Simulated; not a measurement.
# S4Sr2Pt2, PBE with spin-orbit coupling: a self-consistent calculation at fixed positions

Program: an electronic-structure code (development build), plane waves with its own PAW datasets. The cell is a known structure type with other elements put in, at an estimated volume. It was generated, and needn't be a real material.

## Input

Lengths are in Å, energies in eV and positions fractional. Keys for the starting density, mixing and convergence are left out.

```yaml
crystal:
  lattice:
    - [4.457194, 0.0, 0.0]
    - [0.0, 4.457194, 0.0]
    - [0.0, 0.0, 8.947591]
  atoms:
    - { symbol: S, position: [0.75, 0.25, 0.5] }
    - { symbol: S, position: [0.25, 0.75, 0.5] }
    - { symbol: S, position: [0.25, 0.25, 0.1528] }
    - { symbol: S, position: [0.75, 0.75, 0.8472] }
    - { symbol: Sr, position: [0.25, 0.25, 0.8048] }
    - { symbol: Sr, position: [0.75, 0.75, 0.1952] }
    - { symbol: Pt, position: [0.25, 0.25, 0.4135] }
    - { symbol: Pt, position: [0.75, 0.75, 0.5865] }
kpoints:
  mp_grid: { grid: [4, 4, 2], shift: [0.5, 0.5, 0.0] }
magnetization:
  noncollinear: true
  spin_orbit: true
scf:
  occupations: { method: fermi_dirac }
hamiltonian:
  pseudopotentials: { kind: paw_fr }
  xc: pbe
basis:
  ecutwfc: 420
```

## Result

- Free energy: -35821.2696 eV per cell, -4477.6587 eV per atom (its zero depends on the PAW datasets)
- Energy extrapolated to zero smearing: -35821.2557 eV per cell
- Valence electrons: 80
- k-points at the start of the run: 6
- Spin: spinor wavefunctions, with every site's spin moment under 0.01 μB

Electrons near each atom are the smooth valence density's integral over a sphere (radii in Å: S 1.32, Sr 1.40, Pt 1.40). The spheres may overlap, only waves up to 11 Å⁻¹ are summed, and the values aren't ionic charges.

| Atom | Electrons |
|---|---|
| S 1 | 5.71 |
| S 2 | 5.71 |
| S 3 | 5.41 |
| S 4 | 5.41 |
| Sr 5 | 7.96 |
| Sr 6 | 7.96 |
| Pt 7 | 17.32 |
| Pt 8 | 17.32 |

Long-wave Fourier components of the smooth valence density, as its integral over the cell times exp(-iG·r), in electrons:

| h k l | d, Å | Re | Im |
|---|---|---|---|
| 0 0 1 | 8.948 | -27.5 | 0.00 |
| 0 0 2 | 4.474 | 8.31 | 0.00 |
| 0 1 1 | 3.990 | -8.70 | 0.00 |
| 0 1 -1 | 3.990 | 8.70 | 0.00 |
| 1 0 1 | 3.990 | -8.70 | 0.00 |
| 1 0 -1 | 3.990 | 8.70 | 0.00 |
| 0 1 2 | 3.158 | 20.7 | 0.00 |
| 0 1 -2 | 3.158 | -20.7 | 0.00 |
| 1 0 2 | 3.158 | 20.7 | 0.00 |
| 1 0 -2 | 3.158 | -20.7 | 0.00 |
| 1 1 0 | 3.152 | -32.5 | 0.00 |
| 1 -1 0 | 3.152 | 32.5 | 0.00 |
| 0 0 3 | 2.982 | -16.8 | 0.00 |
| 1 1 1 | 2.973 | 7.25 | 0.00 |

This state isn't known to be the ground state.
